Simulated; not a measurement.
# Mg2Cl2O6, a composed functional: a self-consistent calculation at fixed positions

Program: an electronic-structure code (development build), plane waves with its own PAW datasets. The cell is a known structure type with other elements put in, at an estimated volume. It was generated, and needn't be a real material.

## Input

Lengths are in Å, energies in eV and positions fractional. Keys for the starting density, mixing and convergence are left out.

```yaml
crystal:
  lattice:
    - [4.19145, 0.0, 0.0]
    - [0.0, 5.040604, 0.0]
    - [1.987571, 0.0, 5.986749]
  atoms:
    - { symbol: Mg, position: [0.6469, 0.25, 0.7086] }
    - { symbol: Mg, position: [0.3531, 0.75, 0.2914] }
    - { symbol: Cl, position: [0.9465, 0.25, 0.1745] }
    - { symbol: Cl, position: [0.0535, 0.75, 0.8255] }
    - { symbol: O, position: [0.2844, 0.25, 0.1165] }
    - { symbol: O, position: [0.7156, 0.75, 0.8835] }
    - { symbol: O, position: [0.8399, 0.4639, 0.3057] }
    - { symbol: O, position: [0.1601, 0.9639, 0.6943] }
    - { symbol: O, position: [0.1601, 0.5361, 0.6943] }
    - { symbol: O, position: [0.8399, 0.0361, 0.3057] }
kpoints:
  mp_grid: { grid: [5, 4, 3], shift: [0.5, 0.5, 0.5] }
magnetization:
  spin_polarized: false
scf:
  occupations: { method: fermi_dirac }
  lower_state_search: "off"
hamiltonian:
  pseudopotentials: { kind: paw }
  xc:
    exchange: { pbe: { weight: 1.0, kappa: 0.883, mu: 0.1205 } }
    correlation: pbesol
basis:
  ecutwfc: 420
```

## Result

- Free energy: -9289.5114 eV per cell, -928.9511 eV per atom (its zero depends on the PAW datasets)
- Energy extrapolated to zero smearing: -9289.4468 eV per cell
- Valence electrons: 70
- k-points at the start of the run: 16
- Spin: not polarised

Electrons near each atom are the smooth valence density's integral over a sphere (radii in Å: Mg 1.40, Cl 1.28, O 0.95). The spheres may overlap, only waves up to 11 Å⁻¹ are summed, and the values aren't ionic charges.

| Atom | Electrons |
|---|---|
| Mg 1 | 8.76 |
| Mg 2 | 8.76 |
| Cl 3 | 11.32 |
| Cl 4 | 11.32 |
| O 5 | 6.18 |
| O 6 | 6.18 |
| O 7 | 6.19 |
| O 8 | 6.19 |
| O 9 | 6.19 |
| O 10 | 6.19 |

Long-wave Fourier components of the smooth valence density, as its integral over the cell times exp(-iG·r), in electrons:

| h k l | d, Å | Re | Im |
|---|---|---|---|
| 0 0 1 | 5.987 | 1.33 | 0.00 |
| 1 0 0 | 3.978 | 7.31 | 0.00 |
| 1 0 1 | 3.933 | 0.73 | 0.00 |
| 0 1 1 | 3.856 | -3.27 | 0.00 |
| 0 1 -1 | 3.856 | 3.27 | 0.00 |
| 1 1 0 | 3.123 | 8.39 | 0.00 |
| 1 -1 0 | 3.123 | -8.39 | 0.00 |
| 1 1 1 | 3.101 | -24.2 | 0.00 |
| 1 -1 1 | 3.101 | 24.2 | 0.00 |
| 0 0 2 | 2.993 | -28.3 | 0.00 |
| 1 0 -1 | 2.917 | 1.10 | 0.00 |
| 1 0 2 | 2.864 | -13.6 | 0.00 |
| 0 1 2 | 2.574 | -16.3 | 0.00 |
| 0 1 -2 | 2.574 | 16.3 | 0.00 |

This state isn't known to be the ground state.
